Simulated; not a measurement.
# Pd3Bi3Y3, revPBE: a self-consistent calculation at fixed positions

Program: an electronic-structure code (development build), plane waves with its own PAW datasets. The cell is a known structure type with other elements put in, at an estimated volume. It was generated, and needn't be a real material.

## Input

Lengths are in Å, energies in eV and positions fractional. Keys for the starting density, mixing and convergence are left out.

```yaml
crystal:
  lattice:
    - [3.94769, 6.837594, 0.0]
    - [-3.94769, 6.837594, 0.0]
    - [0.0, 0.0, 3.82235]
  atoms:
    - { symbol: Pd, position: [0.0, 0.0, 0.5] }
    - { symbol: Bi, position: [0.245, 0.755, 0.0] }
    - { symbol: Bi, position: [0.755, 0.0, 0.0] }
    - { symbol: Bi, position: [0.0, 0.245, 0.0] }
    - { symbol: Pd, position: [0.3333, 0.3334, 0.0] }
    - { symbol: Pd, position: [0.6667, 0.6666, 0.0] }
    - { symbol: "Y", position: [0.585, 0.415, 0.5] }
    - { symbol: "Y", position: [0.415, 0.0, 0.5] }
    - { symbol: "Y", position: [0.0, 0.585, 0.5] }
kpoints:
  mp_grid: { grid: [3, 3, 5], shift: [0.0, 0.0, 0.5] }
magnetization:
  spin_polarized: false
scf:
  occupations: { method: fermi_dirac }
  lower_state_search: "off"
hamiltonian:
  pseudopotentials: { kind: paw }
  xc: revpbe
basis:
  ecutwfc: 420
```

## Result

- Free energy: -69724.3702 eV per cell, -7747.1522 eV per atom (its zero depends on the PAW datasets)
- Energy extrapolated to zero smearing: -69724.2718 eV per cell
- Valence electrons: 132
- k-points at the start of the run: 12
- Spin: not polarised

Electrons near each atom are the smooth valence density's integral over a sphere (radii in Å: Pd 1.40, Bi 1.40, Y 1.40). The spheres may overlap, only waves up to 11 Å⁻¹ are summed, and the values aren't ionic charges.

| Atom | Electrons |
|---|---|
| Pd 1 | 17.59 |
| Bi 2 | 13.01 |
| Bi 3 | 13.01 |
| Bi 4 | 13.01 |
| Pd 5 | 17.29 |
| Pd 6 | 17.29 |
| Y 7 | 8.82 |
| Y 8 | 8.82 |
| Y 9 | 8.82 |

Long-wave Fourier components of the smooth valence density, as the integral over the cell of the density times exp(-iG·r), in electrons:

| h k l | d, Å | Re | Im |
|---|---|---|---|
| 0 1 0 | 6.838 | 7.12 | 0.00 |
| 1 1 0 | 6.838 | 7.13 | 0.00 |
| 1 0 0 | 6.838 | 7.13 | 0.00 |
| 1 2 0 | 3.948 | 23.9 | 6.66 |
| 1 -1 0 | 3.948 | 23.9 | 6.66 |
| 2 1 0 | 3.948 | 23.9 | -6.66 |
| 0 0 1 | 3.822 | 23.4 | 0.00 |
| 0 2 0 | 3.419 | 2.76 | 0.00 |
| 2 2 0 | 3.419 | 2.74 | 0.00 |
| 2 0 0 | 3.419 | 2.74 | 0.00 |
| 0 1 1 | 3.336 | -11.7 | 0.00 |
| 0 1 -1 | 3.336 | -11.7 | 0.00 |
| 1 0 1 | 3.336 | -11.7 | 0.00 |
| 1 0 -1 | 3.336 | -11.7 | 0.00 |

This state isn't known to be the ground state.
